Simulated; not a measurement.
# C2Cs2Pd, HSE06: a self-consistent calculation at fixed positions

Program: an electronic-structure code (development build), plane waves with its own PAW datasets. The cell is a known structure type with other elements put in, then strained and with its atoms displaced. It was generated, and needn't be a real material.

## Input

Lengths are in Å, energies in eV and positions fractional. Keys for the starting density, mixing and convergence are left out.

```yaml
crystal:
  lattice:
    - [2.655812, 4.74566, -0.044237]
    - [-2.688159, 4.764335, -0.008743]
    - [-0.035035, -0.030192, 5.59929]
  atoms:
    - { symbol: C, position: [0.997784, 0.001901, 0.375212], spin: 0.0 }
    - { symbol: C, position: [0.999788, 0.004099, 0.6186], spin: 0.0 }
    - { symbol: Cs, position: [0.334724, 0.334045, 0.273473], spin: 0.0 }
    - { symbol: Cs, position: [0.671729, 0.662751, 0.725441], spin: 0.0 }
    - { symbol: Pd, position: [0.99145, 0.998338, 0.997555], spin: 1.0 }
kpoints:
  mp_grid: { grid: [2, 2, 2], shift: [0, 0, 0] }
magnetization:
  spin_polarized: true
scf:
  occupations: { method: fermi_dirac }
hamiltonian:
  pseudopotentials: { kind: paw }
  xc: hse06
basis:
  ecutwfc: 420
```

## Result

The hybrid ran on the mesh above. Its free energy and density were then corrected to a 4×4×3 mesh, by adding the change that a PBE run showed between the two meshes.

- Free energy: -18828.0229 eV per cell, -3765.6046 eV per atom (its zero depends on the PAW datasets)
- Valence electrons: 44
- k-points at the start of the run: 8
- Spin: collinear, with every site's spin moment under 0.01 μB

Electrons near each atom are the smooth valence density's integral over a sphere (radii in Å: C 1.06, Cs 1.40, Pd 1.40). The spheres may overlap, only waves up to 11 Å⁻¹ are summed, and the values aren't ionic charges.

| Atom | Electrons |
|---|---|
| C 1 | 3.98 |
| C 2 | 3.98 |
| Cs 3 | 6.71 |
| Cs 4 | 6.71 |
| Pd 5 | 17.43 |

Long-wave Fourier components of the smooth valence density, as its integral over the cell times exp(-iG·r), in electrons:

| h k l | d, Å | Re | Im |
|---|---|---|---|
| 0 0 1 | 5.599 | 8.90 | 0.14 |
| 1 1 0 | 4.755 | 16.2 | 0.95 |
| 0 1 0 | 4.672 | 16.0 | -0.02 |
| 1 0 0 | 4.645 | 16.2 | 0.96 |
| 1 1 -1 | 3.644 | 2.70 | 0.87 |
| 1 1 1 | 3.605 | 17.0 | 0.97 |
| 1 0 -1 | 3.604 | 17.0 | 0.38 |
| 0 1 1 | 3.598 | 2.93 | 0.26 |
| 0 1 -1 | 3.577 | 16.8 | 0.14 |
| 1 0 1 | 3.546 | 2.83 | 0.91 |
| 0 0 2 | 2.799 | 6.45 | 0.31 |
| 1 2 0 | 2.735 | 19.6 | 0.68 |
| 2 1 0 | 2.718 | 19.4 | 1.10 |
| 1 -1 0 | 2.672 | 18.9 | 0.43 |

This state isn't known to be the ground state.
